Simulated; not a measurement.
# YRbS2, a composed functional: a self-consistent calculation at fixed positions

Program: an electronic-structure code (development build), plane waves with its own PAW datasets. The cell is strained, with displaced atoms. It was generated, and needn't be a real material.

## Input

Lengths are in Å, energies in eV and positions fractional. Keys for the starting density, mixing and convergence are left out.

```yaml
crystal:
  lattice:
    - [4.193727, -0.072717, -0.001684]
    - [-2.159839, 3.554358, -0.014355]
    - [-2.121023, 1.176011, 7.821091]
  atoms:
    - { symbol: "Y", position: [0.523472, 0.565628, 0.542072] }
    - { symbol: Rb, position: [0.967616, 0.045519, 0.024441] }
    - { symbol: S, position: [0.233536, 0.774743, 0.696821] }
    - { symbol: S, position: [0.802624, 0.27773, 0.342205] }
kpoints:
  mp_grid: { grid: [5, 5, 3], shift: [0.0, 0.0, 0.0] }
magnetization:
  spin_polarized: false
scf:
  occupations: { method: fermi_dirac }
  lower_state_search: "off"
hamiltonian:
  pseudopotentials: { kind: paw }
  xc: { exchange: { slater: 0.51, rpbe: 0.49 }, correlation: pbesol }
basis:
  ecutwfc: 420
```

## Result

- Free energy: -8760.9406 eV per cell, -2190.2352 eV per atom (its zero depends on the PAW datasets)
- Energy extrapolated to zero smearing: -8760.9406 eV per cell
- Valence electrons: 32
- k-points at the start of the run: 38
- Spin: not polarised

Electrons near each atom are the smooth valence density's integral over a sphere (radii in Å: Y 1.40, Rb 1.40, S 1.32). The spheres may overlap, only waves up to 11 Å⁻¹ are summed, and the values aren't ionic charges.

| Atom | Electrons |
|---|---|
| Y 1 | 8.86 |
| Rb 2 | 7.45 |
| S 3 | 5.41 |
| S 4 | 5.29 |

Long-wave Fourier components of the smooth valence density, as the integral over the cell of the density times exp(-iG·r), in electrons:

| h k l | d, Å | Re | Im |
|---|---|---|---|
| 0 0 1 | 7.825 | -6.34 | 1.83 |
| 0 0 2 | 3.913 | 6.38 | -3.87 |
| 1 -1 -1 | 3.612 | 0.44 | 0.23 |
| 1 0 0 | 3.504 | 0.33 | 1.72 |
| 1 -1 0 | 3.496 | 3.62 | 3.64 |
| 0 1 0 | 3.482 | -0.84 | 1.07 |
| 1 0 -1 | 3.400 | 4.09 | 2.33 |
| 0 1 1 | 3.361 | 3.40 | -4.12 |
| 1 -1 -2 | 3.099 | 11.0 | 8.20 |
| 1 0 1 | 3.028 | 13.2 | -2.88 |
| 0 1 -1 | 3.028 | 14.3 | -1.54 |
| 1 -1 1 | 2.890 | 1.78 | 1.05 |
| 1 0 -2 | 2.837 | 1.86 | 0.47 |
| 0 1 2 | 2.803 | 3.71 | 0.34 |

This state isn't known to be the ground state.
